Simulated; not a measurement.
# VF3K, r2SCAN +U: a self-consistent calculation at fixed positions

Program: an electronic-structure code (development build), plane waves with its own PAW datasets. The cell is a known structure type with other elements put in, at an estimated volume. It was generated, and needn't be a real material.

## Input

Lengths are in Å, energies in eV and positions fractional. Keys for the starting density, mixing and convergence are left out.

```yaml
crystal:
  lattice:
    - [4.28656575, 0.0, 0.0]
    - [0.0, 4.28656575, 0.0]
    - [0.0, 0.0, 4.28656575]
  atoms:
    - { symbol: V, position: [0.0, 0.0, 0.0], spin: 3.0 }
    - { symbol: F, position: [0.5, 0.0, 0.0] }
    - { symbol: F, position: [0.0, 0.5, 0.0] }
    - { symbol: F, position: [0.0, 0.0, 0.5] }
    - { symbol: K, position: [0.5, 0.5, 0.5] }
kpoints:
  mp_grid: { grid: [4, 4, 4], shift: [0.5, 0.5, 0.5] }
magnetization:
  spin_polarized: true
scf:
  occupations: { method: fermi_dirac, width: 0.0519 }
hamiltonian:
  pseudopotentials: { kind: paw }
  xc: r2scan
  hubbard:
    projectors: all-electron-ortho-atomic
    sites: [{ species: V, l: d, u_eff: 4.88 }]
basis:
  ecutwfc: 500
```

## Result

- Free energy: -6894.3633 eV per cell, -1378.8727 eV per atom (its zero depends on the PAW datasets)
- Energy extrapolated to zero smearing: -6894.3633 eV per cell
- Valence electrons: 43
- k-points at the start of the run: 4
- Spin: collinear
- Total spin moment of the cell: about 3.0 μB

Electrons near each atom are the smooth valence density's integral over a sphere (radii in Å: V 1.40, F 0.96, K 1.40). The spheres may overlap, only waves up to 11 Å⁻¹ are summed, and the values aren't ionic charges. The spin moments are the program's own, from other spheres that don't overlap.

| Atom | Electrons | Spin moment, μB |
|---|---|---|
| V 1 | 11.93 | 2.35 |
| F 2 | 6.75 | 0.01 |
| F 3 | 6.75 | 0.01 |
| F 4 | 6.75 | 0.01 |
| K 5 | 7.79 | 0.00 |

Eigenvalues of the Hubbard occupation matrices (spin up; spin down):

- V 1 3d: 0.08 0.08 1.00 1.00 1.00; 0.02 0.02 0.02 0.07 0.07

Long-wave Fourier components of the smooth valence density, as its integral over the cell times exp(-iG·r), in electrons:

| h k l | d, Å | Re | Im |
|---|---|---|---|
| 0 0 1 | 4.287 | 9.91 | 0.00 |
| 0 1 0 | 4.287 | 9.91 | 0.00 |
| 1 0 0 | 4.287 | 9.91 | 0.00 |
| 0 1 1 | 3.031 | 7.89 | 0.00 |
| 0 1 -1 | 3.031 | 7.89 | 0.00 |
| 1 0 1 | 3.031 | 7.89 | 0.00 |
| 1 0 -1 | 3.031 | 7.89 | 0.00 |
| 1 1 0 | 3.031 | 7.89 | 0.00 |
| 1 -1 0 | 3.031 | 7.89 | 0.00 |
| 1 1 1 | 2.475 | -11.6 | 0.00 |
| 1 1 -1 | 2.475 | -11.6 | 0.00 |
| 1 -1 1 | 2.475 | -11.6 | 0.00 |
| 1 -1 -1 | 2.475 | -11.6 | 0.00 |
| 0 0 2 | 2.143 | 22.6 | 0.00 |

This state isn't known to be the ground state.
